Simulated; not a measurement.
# O3Sb2Rb2, r2SCAN: a self-consistent calculation at fixed positions

Program: an electronic-structure code (development build), plane waves with its own PAW datasets. The cell is a known structure type with other elements put in, at an estimated volume. It was generated, and needn't be a real material.

## Input

Lengths are in Å, energies in eV and positions fractional. Keys for the starting density, mixing and convergence are left out.

```yaml
crystal:
  lattice:
    - [3.035843, 5.258233, 0.0]
    - [-3.035843, 5.258233, 0.0]
    - [0.0, -3.505485, 5.02183]
  atoms:
    - { symbol: O, position: [0.0, 0.0, 0.5] }
    - { symbol: O, position: [0.5, 0.0, 0.5] }
    - { symbol: O, position: [0.0, 0.5, 0.5] }
    - { symbol: Sb, position: [0.2351, 0.2351, 0.7053] }
    - { symbol: Sb, position: [0.7649, 0.7649, 0.2947] }
    - { symbol: Rb, position: [0.0, 0.0, 0.0] }
    - { symbol: Rb, position: [0.5, 0.5, 0.5] }
kpoints:
  mp_grid: { grid: [4, 4, 4], shift: [0.0, 0.0, 0.5] }
magnetization:
  spin_polarized: false
scf:
  occupations: { method: fermi_dirac }
  lower_state_search: "off"
hamiltonian:
  pseudopotentials: { kind: paw }
  xc: r2scan
basis:
  ecutwfc: 500
```

## Result

- Free energy: -21260.0185 eV per cell, -3037.1455 eV per atom (its zero depends on the PAW datasets)
- Energy extrapolated to zero smearing: -21259.9469 eV per cell
- Valence electrons: 66
- k-points at the start of the run: 10
- Spin: not polarised

Electrons near each atom are the smooth valence density's integral over a sphere (radii in Å: O 0.95, Sb 1.40, Rb 1.40). The spheres may overlap, only waves up to 11 Å⁻¹ are summed, and the values aren't ionic charges.

| Atom | Electrons |
|---|---|
| O 1 | 5.72 |
| O 2 | 5.72 |
| O 3 | 5.72 |
| Sb 4 | 13.26 |
| Sb 5 | 13.26 |
| Rb 6 | 7.49 |
| Rb 7 | 7.49 |

Long-wave Fourier components of the smooth valence density, as its integral over the cell times exp(-iG·r), in electrons:

| h k l | d, Å | Re | Im |
|---|---|---|---|
| 0 0 1 | 5.022 | -22.9 | 0.00 |
| 0 1 0 | 4.965 | 7.63 | 0.00 |
| 1 0 0 | 4.965 | 7.63 | 0.00 |
| 1 1 -1 | 4.965 | 7.63 | 0.00 |
| 0 1 -1 | 4.312 | -15.4 | 0.00 |
| 1 0 -1 | 4.312 | -15.4 | 0.00 |
| 1 1 0 | 4.312 | -15.4 | 0.00 |
| 0 1 1 | 3.062 | 20.6 | 0.00 |
| 1 0 1 | 3.062 | 20.6 | 0.00 |
| 1 1 -2 | 3.062 | 20.6 | 0.00 |
| 1 -1 0 | 3.036 | 21.6 | 0.00 |
| 1 2 -1 | 3.036 | 21.6 | 0.00 |
| 2 1 -1 | 3.036 | 21.6 | 0.00 |
| 0 1 -2 | 2.614 | 10.6 | 0.00 |

This state isn't known to be the ground state.
